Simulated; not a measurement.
# TbO2, LDA +U with spin-orbit coupling: a self-consistent calculation at fixed positions

Program: an electronic-structure code (development build), plane waves with its own PAW datasets. The cell is a known structure type with other elements put in, at an estimated volume, with no exact symmetry. It was generated, and needn't be a real material.

## Input

Lengths are in Å, energies in eV and positions fractional. Keys for the starting density, mixing and convergence are left out.

```yaml
crystal:
  lattice:
    - [0.0, 2.60520111, 2.60520111]
    - [2.60520111, 0.0, 2.60520111]
    - [2.60520111, 2.60520111, 0.0]
  atoms:
    - { symbol: Tb, position: [0.015544351, 0.99740751, 0.010656412] }
    - { symbol: O, position: [0.24114888, 0.261206158, 0.260282973] }
    - { symbol: O, position: [0.737348318, 0.737008841, 0.772317947] }
kpoints:
  mp_grid: { grid: [6, 6, 6], shift: [0.0, 0.0, 0.0] }
magnetization:
  noncollinear: true
  spin_orbit: true
scf:
  occupations: { method: fermi_dirac, width: 0.0398 }
hamiltonian:
  pseudopotentials: { kind: paw_fr }
  xc: lda
  hubbard:
    projectors: all-electron-ortho-atomic
    sites: [{ species: Tb, l: f, u_eff: 3.33 }]
basis:
  ecutwfc: 420
```

## Result

- Free energy: -10853.0109 eV per cell, -3617.6703 eV per atom (its zero depends on the PAW datasets)
- Energy extrapolated to zero smearing: -10852.9969 eV per cell
- Valence electrons: 31
- k-points at the start of the run: 112
- Spin: spinor wavefunctions, with every site's spin moment under 0.01 μB

Electrons near each atom are the smooth valence density's integral over a sphere (radii in Å: Tb 1.40, O 0.95). The spheres may overlap, only waves up to 11 Å⁻¹ are summed, and the values aren't ionic charges.

| Atom | Electrons |
|---|---|
| Tb 1 | 17.15 |
| O 2 | 5.65 |
| O 3 | 5.66 |

Eigenvalues of the Hubbard occupation matrices (spin and orbital together):

- Tb 1 4f: 0.03 0.03 0.04 0.04 0.08 0.08 0.91 0.91 0.99 0.99 0.99 0.99 0.99 0.99

Long-wave Fourier components of the smooth valence density, as its integral over the cell times exp(-iG·r), in electrons:

| h k l | d, Å | Re | Im |
|---|---|---|---|
| 0 0 1 | 3.008 | 11.9 | -0.81 |
| 0 1 0 | 3.008 | 10.9 | 0.18 |
| 1 0 0 | 3.008 | 11.4 | -1.13 |
| 1 1 1 | 3.008 | 11.9 | -1.72 |
| 0 1 1 | 2.605 | 2.17 | 0.27 |
| 1 0 1 | 2.605 | 2.01 | -1.40 |
| 1 1 0 | 2.605 | 2.15 | -1.43 |
| 0 1 -1 | 1.842 | 11.9 | 1.13 |
| 1 0 -1 | 1.842 | 11.9 | 0.70 |
| 1 1 2 | 1.842 | 11.8 | -2.12 |
| 1 2 1 | 1.842 | 11.9 | -1.00 |
| 1 -1 0 | 1.842 | 12.0 | -0.43 |
| 2 1 1 | 1.842 | 11.8 | -1.42 |
| 0 1 2 | 1.571 | 5.00 | -0.60 |

A later search on this cell and these settings reached a lower state, so the state above isn't the ground state. An open f shell has many self-consistent states, and a run often ends in a higher one.
